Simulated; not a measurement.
# TeGa4O8, r2SCAN: a self-consistent calculation at fixed positions

Program: an electronic-structure code (development build), plane waves with its own PAW datasets. The cell is a known structure type with other elements put in, then strained and with its atoms displaced. It was generated, and needn't be a real material.

## Input

Lengths are in Å, energies in eV and positions fractional. Keys for the starting density, mixing and convergence are left out.

```yaml
crystal:
  lattice:
    - [-0.024338, 2.950852, 0.062019]
    - [6.329682, -1.524706, -0.17614]
    - [-0.531064, 1.321869, -7.931185]
  atoms:
    - { symbol: Te, position: [0.049694, 0.042338, 0.985225] }
    - { symbol: Ga, position: [0.76018, 0.181287, 0.636078] }
    - { symbol: Ga, position: [0.306903, 0.863695, 0.357066] }
    - { symbol: Ga, position: [0.362907, 0.65912, 0.723371] }
    - { symbol: Ga, position: [0.533466, 0.355416, 0.285578] }
    - { symbol: O, position: [0.215935, 0.136415, 0.7939] }
    - { symbol: O, position: [0.822973, 0.89307, 0.224487] }
    - { symbol: O, position: [0.668313, 0.855384, 0.540553] }
    - { symbol: O, position: [0.331832, 0.19442, 0.450911] }
    - { symbol: O, position: [0.44247, 0.799918, 0.915992] }
    - { symbol: O, position: [0.560793, 0.184369, 0.087776] }
    - { symbol: O, position: [0.989313, 0.463833, 0.68428] }
    - { symbol: O, position: [0.123905, 0.525523, 0.336] }
kpoints:
  mp_grid: { grid: [6, 3, 3], shift: [0.5, 0.5, 0.0] }
magnetization:
  spin_polarized: false
scf:
  occupations: { method: fermi_dirac }
  lower_state_search: "off"
hamiltonian:
  pseudopotentials: { kind: paw }
  xc: r2scan
basis:
  ecutwfc: 500
```

## Result

- Free energy: -26698.2845 eV per cell, -2053.7142 eV per atom (its zero depends on the PAW datasets)
- Energy extrapolated to zero smearing: -26698.2839 eV per cell
- Valence electrons: 116
- k-points at the start of the run: 27
- Spin: not polarised

Electrons near each atom are the smooth valence density's integral over a sphere (radii in Å: Te 1.40, Ga 1.40, O 0.95). The spheres may overlap, only waves up to 11 Å⁻¹ are summed, and the values aren't ionic charges.

| Atom | Electrons |
|---|---|
| Te 1 | 15.66 |
| Ga 2 | 12.80 |
| Ga 3 | 13.08 |
| Ga 4 | 14.10 |
| Ga 5 | 13.62 |
| O 6 | 6.10 |
| O 7 | 5.89 |
| O 8 | 5.74 |
| O 9 | 5.87 |
| O 10 | 5.81 |
| O 11 | 6.01 |
| O 12 | 6.04 |
| O 13 | 5.77 |

Long-wave Fourier components of the smooth valence density, as its integral over the cell times exp(-iG·r), in electrons:

| h k l | d, Å | Re | Im |
|---|---|---|---|
| 0 0 1 | 7.967 | -9.84 | 0.81 |
| 0 1 0 | 6.313 | 18.6 | -6.30 |
| 0 1 -1 | 5.054 | 13.8 | 0.47 |
| 0 1 1 | 4.848 | 10.0 | -2.33 |
| 0 0 2 | 3.983 | -13.0 | 5.20 |
| 0 1 -2 | 3.436 | 33.9 | -5.21 |
| 0 1 2 | 3.306 | 11.1 | -1.36 |
| 0 2 0 | 3.156 | -7.49 | -0.70 |
| 0 2 -1 | 2.978 | -21.1 | -3.61 |
| 0 2 1 | 2.893 | 37.1 | -13.8 |
| 1 -1 0 | 2.852 | -7.13 | 5.36 |
| 1 0 0 | 2.839 | -10.3 | -9.97 |
| 1 -1 1 | 2.822 | -6.86 | -9.24 |
| 1 0 1 | 2.791 | 7.23 | 5.15 |

This state isn't known to be the ground state.
